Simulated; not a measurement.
# Pb3S3Be2C2Mg, PBE: a self-consistent calculation at fixed positions

Program: an electronic-structure code (development build), plane waves with its own PAW datasets. The cell is a stack of two films. It was generated, and needn't be a real material.

## Input

Lengths are in Å, energies in eV and positions fractional. Keys for the starting density, mixing and convergence are left out.

```yaml
crystal:
  lattice:
    - [3.627983, 0.012575, -0.016789]
    - [-1.803101, 3.10774, 0.007866]
    - [-0.084001, -0.003056, 18.015821]
  atoms:
    - { symbol: Pb, position: [0.388359, 0.595637, 0.080451] }
    - { symbol: Pb, position: [0.774902, 0.283605, 0.303055] }
    - { symbol: Pb, position: [0.14434, 0.089679, 0.550226] }
    - { symbol: S, position: [0.075645, 0.988373, 0.176562] }
    - { symbol: S, position: [0.508993, 0.72604, 0.440673] }
    - { symbol: S, position: [0.794995, 0.380213, 0.679172] }
    - { symbol: Be, position: [0.342107, 0.84456, 0.945708] }
    - { symbol: Be, position: [0.572033, 0.377183, 0.797369] }
    - { symbol: C, position: [0.318301, 0.80744, 0.816397] }
    - { symbol: C, position: [0.670081, 0.336774, 0.929875] }
    - { symbol: Mg, position: [0.982334, 0.142221, 0.861149] }
kpoints:
  mp_grid: { grid: [6, 6, 1], shift: [0.5, 0.5, 0.5] }
magnetization:
  spin_polarized: false
scf:
  occupations: { method: fermi_dirac }
  lower_state_search: "off"
hamiltonian:
  pseudopotentials: { kind: paw }
  xc: pbe
basis:
  ecutwfc: 420
```

## Result

- Free energy: -41031.0684 eV per cell, -3730.0971 eV per atom (its zero depends on the PAW datasets)
- Energy extrapolated to zero smearing: -41030.9848 eV per cell
- Valence electrons: 82
- k-points at the start of the run: 18
- Spin: not polarised

Electrons near each atom are the smooth valence density's integral over a sphere (radii in Å: Pb 1.40, S 1.32, Be 1.31, C 1.06, Mg 1.40). The spheres may overlap, only waves up to 11 Å⁻¹ are summed, and the values aren't ionic charges.

| Atom | Electrons |
|---|---|
| Pb 1 | 12.02 |
| Pb 2 | 11.85 |
| Pb 3 | 11.89 |
| S 4 | 5.32 |
| S 5 | 5.18 |
| S 6 | 5.04 |
| Be 7 | 2.41 |
| Be 8 | 2.17 |
| C 9 | 3.58 |
| C 10 | 3.65 |
| Mg 11 | 9.70 |

Long-wave Fourier components of the smooth valence density, as its integral over the cell times exp(-iG·r), in electrons:

| h k l | d, Å | Re | Im |
|---|---|---|---|
| 0 0 1 | 18.015 | 2.98 | -2.06 |
| 0 0 2 | 9.008 | 2.50 | 1.73 |
| 0 0 3 | 6.005 | -9.10 | 6.49 |
| 0 0 4 | 4.504 | -8.71 | -19.0 |
| 0 0 5 | 3.603 | -16.2 | -4.07 |
| 1 0 0 | 3.144 | 4.56 | -1.45 |
| 1 -1 0 | 3.125 | 2.03 | 7.86 |
| 0 1 0 | 3.114 | 3.06 | -11.7 |
| 1 0 -1 | 3.102 | -7.69 | -7.78 |
| 1 0 1 | 3.093 | -0.49 | 4.40 |
| 1 -1 -1 | 3.083 | -2.75 | 4.15 |
| 1 -1 1 | 3.075 | 0.30 | 12.7 |
| 0 1 -1 | 3.069 | -8.87 | -1.88 |
| 0 1 1 | 3.068 | -3.80 | 10.1 |

This state isn't known to be the ground state.
